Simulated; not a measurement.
# Ir4As12, a composed functional: a self-consistent calculation at fixed positions

Program: an electronic-structure code (development build), plane waves with its own PAW datasets. The cell is a crystal's, with a point defect. It was generated, and needn't be a real material.

## Input

Lengths are in Å, energies in eV and positions fractional. Keys for the starting density, mixing and convergence are left out.

```yaml
crystal:
  lattice:
    - [-4.206123, 4.13985, 4.275005]
    - [4.113258, -4.176846, 4.219136]
    - [4.338729, 4.309451, -4.312]
  atoms:
    - { symbol: Ir, position: [0.475117, 0.477419, 0.471542] }
    - { symbol: As, position: [0.029896, 0.987948, 0.522657] }
    - { symbol: Ir, position: [0.502881, 0.971575, 0.961186] }
    - { symbol: Ir, position: [0.986136, 0.498474, 0.007189] }
    - { symbol: As, position: [0.464324, 0.152183, 0.328131] }
    - { symbol: As, position: [0.783109, 0.174439, 0.632443] }
    - { symbol: As, position: [0.484142, 0.794182, 0.623012] }
    - { symbol: As, position: [0.184085, 0.84722, 0.338024] }
    - { symbol: As, position: [0.326439, 0.493661, 0.129685] }
    - { symbol: As, position: [0.636456, 0.821865, 0.14844] }
    - { symbol: As, position: [0.616883, 0.50883, 0.838339] }
    - { symbol: Ir, position: [0.347825, 0.200775, 0.851102] }
    - { symbol: As, position: [0.161219, 0.326836, 0.488292] }
    - { symbol: As, position: [0.130678, 0.624216, 0.77856] }
    - { symbol: As, position: [0.879944, 0.702432, 0.522929] }
    - { symbol: As, position: [0.854423, 0.336522, 0.190782] }
kpoints:
  mp_grid: { grid: [3, 3, 3], shift: [0.0, 0.0, 0.5] }
magnetization:
  spin_polarized: false
scf:
  occupations: { method: fermi_dirac }
  lower_state_search: "off"
hamiltonian:
  pseudopotentials: { kind: paw }
  xc: { exchange: r2scan, correlation: pbesol }
basis:
  ecutwfc: 500
```

## Result

- Free energy: -106285.2457 eV per cell, -6642.8279 eV per atom (its zero depends on the PAW datasets)
- Energy extrapolated to zero smearing: -106285.1501 eV per cell
- Valence electrons: 248
- k-points at the start of the run: 14
- Spin: not polarised

Electrons near each atom are the smooth valence density's integral over a sphere (radii in Å: Ir 1.40, As 1.40). The spheres may overlap, only waves up to 11 Å⁻¹ are summed, and the values aren't ionic charges.

| Atom | Electrons |
|---|---|
| Ir 1 | 16.83 |
| As 2 | 15.19 |
| Ir 3 | 16.47 |
| Ir 4 | 16.41 |
| As 5 | 14.44 |
| As 6 | 14.12 |
| As 7 | 14.60 |
| As 8 | 14.43 |
| As 9 | 14.38 |
| As 10 | 14.41 |
| As 11 | 14.26 |
| Ir 12 | 16.23 |
| As 13 | 14.40 |
| As 14 | 14.17 |
| As 15 | 14.56 |
| As 16 | 14.26 |

Long-wave Fourier components of the smooth valence density, as its integral over the cell times exp(-iG·r), in electrons:

| h k l | d, Å | Re | Im |
|---|---|---|---|
| 0 0 1 | 6.068 | -16.8 | 2.70 |
| 1 0 -1 | 6.055 | -16.2 | 7.68 |
| 0 1 -1 | 6.013 | -13.7 | 0.37 |
| 1 0 0 | 5.964 | -18.9 | -12.8 |
| 0 1 0 | 5.925 | -19.2 | -0.58 |
| 1 -1 0 | 5.881 | -11.6 | 0.86 |
| 1 1 -1 | 4.246 | -38.3 | -5.92 |
| 1 -1 -1 | 4.224 | -37.7 | 4.55 |
| 1 -1 1 | 4.223 | -33.5 | 8.40 |
| 1 0 -2 | 3.519 | -19.5 | 13.9 |
| 1 1 -2 | 3.515 | -11.5 | 8.62 |
| 0 1 -2 | 3.511 | -16.1 | 0.13 |
| 1 0 1 | 3.466 | -19.0 | 4.19 |
| 2 0 -1 | 3.458 | -14.9 | -4.70 |

This state isn't known to be the ground state.
